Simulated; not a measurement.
# Ni2W2, a composed functional: a self-consistent calculation at fixed positions

Program: an electronic-structure code (development build), plane waves with its own PAW datasets. The cell is a known structure type with other elements put in, at an estimated volume. It was generated, and needn't be a real material.

## Input

Lengths are in Å, energies in eV and positions fractional. Keys for the starting density, mixing and convergence are left out.

```yaml
crystal:
  lattice:
    - [3.186953, 0.0, 0.0]
    - [1.593477, -4.449345, 0.0]
    - [0.0, 0.0, -3.705531]
  atoms:
    - { symbol: Ni, position: [0.414, 0.172, 0.75], spin: 2.0 }
    - { symbol: Ni, position: [0.586, 0.828, 0.25], spin: -2.0 }
    - { symbol: W, position: [0.1362, 0.7276, 0.75], spin: 1.0 }
    - { symbol: W, position: [0.8638, 0.2724, 0.25], spin: -1.0 }
kpoints:
  mp_grid: { grid: [6, 4, 5], shift: [0, 0, 0] }
magnetization:
  spin_polarized: true
scf:
  occupations: { method: fermi_dirac }
hamiltonian:
  pseudopotentials: { kind: paw }
  xc: { preset: r2scan0, exx: 0.173 }
basis:
  ecutwfc: 500
```

## Result

- Free energy: -32473.0810 eV per cell, -8118.2702 eV per atom (its zero depends on the PAW datasets)
- Energy extrapolated to zero smearing: -32473.0582 eV per cell
- Valence electrons: 64
- k-points at the start of the run: 42
- Spin: collinear
- Total spin moment of the cell: about 2.0 μB

Electrons near each atom are the smooth valence density's integral over a sphere (radii in Å: Ni 1.38, W 1.40). The spheres may overlap, only waves up to 11 Å⁻¹ are summed, and the values aren't ionic charges. The spin moments are the program's own, from other spheres that don't overlap.

| Atom | Electrons | Spin moment, μB |
|---|---|---|
| Ni 1 | 18.64 | 0.65 |
| Ni 2 | 18.64 | 0.65 |
| W 3 | 12.49 | 0.28 |
| W 4 | 12.49 | 0.28 |

Long-wave Fourier components of the smooth valence density, as the integral over the cell of the density times exp(-iG·r), in electrons:

| h k l | d, Å | Re | Im |
|---|---|---|---|
| 0 1 0 | 4.449 | 11.9 | 0.00 |
| 1 0 0 | 3.000 | -13.9 | 0.00 |
| 1 1 0 | 3.000 | -13.9 | 0.00 |
| 0 1 1 | 2.847 | 9.95 | 0.00 |
| 0 1 -1 | 2.847 | -9.95 | 0.00 |
| 1 0 1 | 2.332 | 19.8 | 0.00 |
| 1 0 -1 | 2.332 | -19.8 | 0.00 |
| 1 1 1 | 2.332 | -19.8 | 0.00 |
| 1 1 -1 | 2.332 | 19.8 | 0.00 |
| 0 2 0 | 2.225 | -21.7 | 0.00 |
| 1 -1 0 | 2.171 | -6.36 | 0.00 |
| 1 2 0 | 2.171 | -6.35 | 0.00 |
| 0 2 1 | 1.907 | 18.5 | 0.00 |
| 0 2 -1 | 1.907 | -18.5 | 0.00 |

This state isn't known to be the ground state.
